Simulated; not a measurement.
# TiO3Lu, r2SCAN0: a self-consistent calculation at fixed positions

Program: an electronic-structure code (development build), plane waves with its own PAW datasets. The cell is a known structure type with other elements put in, then strained and with its atoms displaced. It was generated, and needn't be a real material.

## Input

Lengths are in Å, energies in eV and positions fractional. Keys for the starting density, mixing and convergence are left out.

```yaml
crystal:
  lattice:
    - [3.706828, -0.008557, -0.044794]
    - [-0.008557, 3.730143, 0.074776]
    - [-0.044794, 0.074776, 3.643016]
  atoms:
    - { symbol: Ti, position: [0.480755, 0.487708, 0.489573], spin: 1.0 }
    - { symbol: O, position: [0.512708, 0.487208, 0.004858], spin: 0.0 }
    - { symbol: O, position: [0.987842, 0.498127, 0.498247], spin: 0.0 }
    - { symbol: O, position: [0.484987, 0.018578, 0.500555], spin: 0.0 }
    - { symbol: Lu, position: [0.992906, 0.001465, 0.002388], spin: 0.0 }
kpoints:
  mp_grid: { grid: [3, 3, 3], shift: [0, 0, 0] }
magnetization:
  spin_polarized: true
scf:
  occupations: { method: fermi_dirac, width: 0.043 }
hamiltonian:
  pseudopotentials: { kind: paw }
  xc: r2scan0
basis:
  ecutwfc: 500
```

## Result

The hybrid ran on the mesh above. Its free energy and density were then corrected to a 5×5×5 mesh, by adding the change that an r2SCAN run showed between the two meshes.

- Free energy: -18953.2437 eV per cell, -3790.6487 eV per atom (its zero depends on the PAW datasets)
- Valence electrons: 55
- k-points at the start of the run: 14
- Spin: collinear
- Total spin moment of the cell: about 0.0 μB

Electrons near each atom are the smooth valence density's integral over a sphere (radii in Å: Ti 1.40, O 0.95, Lu 1.40). The spheres may overlap, only waves up to 11 Å⁻¹ are summed, and the values aren't ionic charges. The spin moments are the program's own, from other spheres that don't overlap.

| Atom | Electrons | Spin moment, μB |
|---|---|---|
| Ti 1 | 13.61 | 0.04 |
| O 2 | 5.96 | 0.00 |
| O 3 | 5.92 | 0.00 |
| O 4 | 5.93 | 0.00 |
| Lu 5 | 22.70 | 0.03 |

Long-wave Fourier components of the smooth valence density, as its integral over the cell times exp(-iG·r), in electrons:

| h k l | d, Å | Re | Im |
|---|---|---|---|
| 0 1 0 | 3.728 | 5.59 | -1.89 |
| 1 0 0 | 3.706 | 5.64 | 0.14 |
| 0 0 1 | 3.640 | 5.56 | -1.02 |
| 0 1 1 | 2.659 | 18.3 | 0.94 |
| 1 -1 0 | 2.633 | 18.2 | -0.67 |
| 1 0 -1 | 2.629 | 18.1 | 1.65 |
| 1 1 0 | 2.623 | 18.0 | 1.57 |
| 1 0 1 | 2.566 | 17.7 | 2.11 |
| 0 1 -1 | 2.553 | 17.8 | 0.17 |
| 1 -1 -1 | 2.182 | 18.5 | 1.54 |
| 1 1 1 | 2.140 | 18.5 | -0.96 |
| 1 1 -1 | 2.117 | 18.2 | 0.28 |
| 1 -1 1 | 2.089 | 17.8 | 0.26 |
| 0 2 0 | 1.864 | 24.2 | 0.31 |

This state isn't known to be the ground state. A hybrid can settle in a wrong state on a partly filled d or f shell, so these values are doubtful.
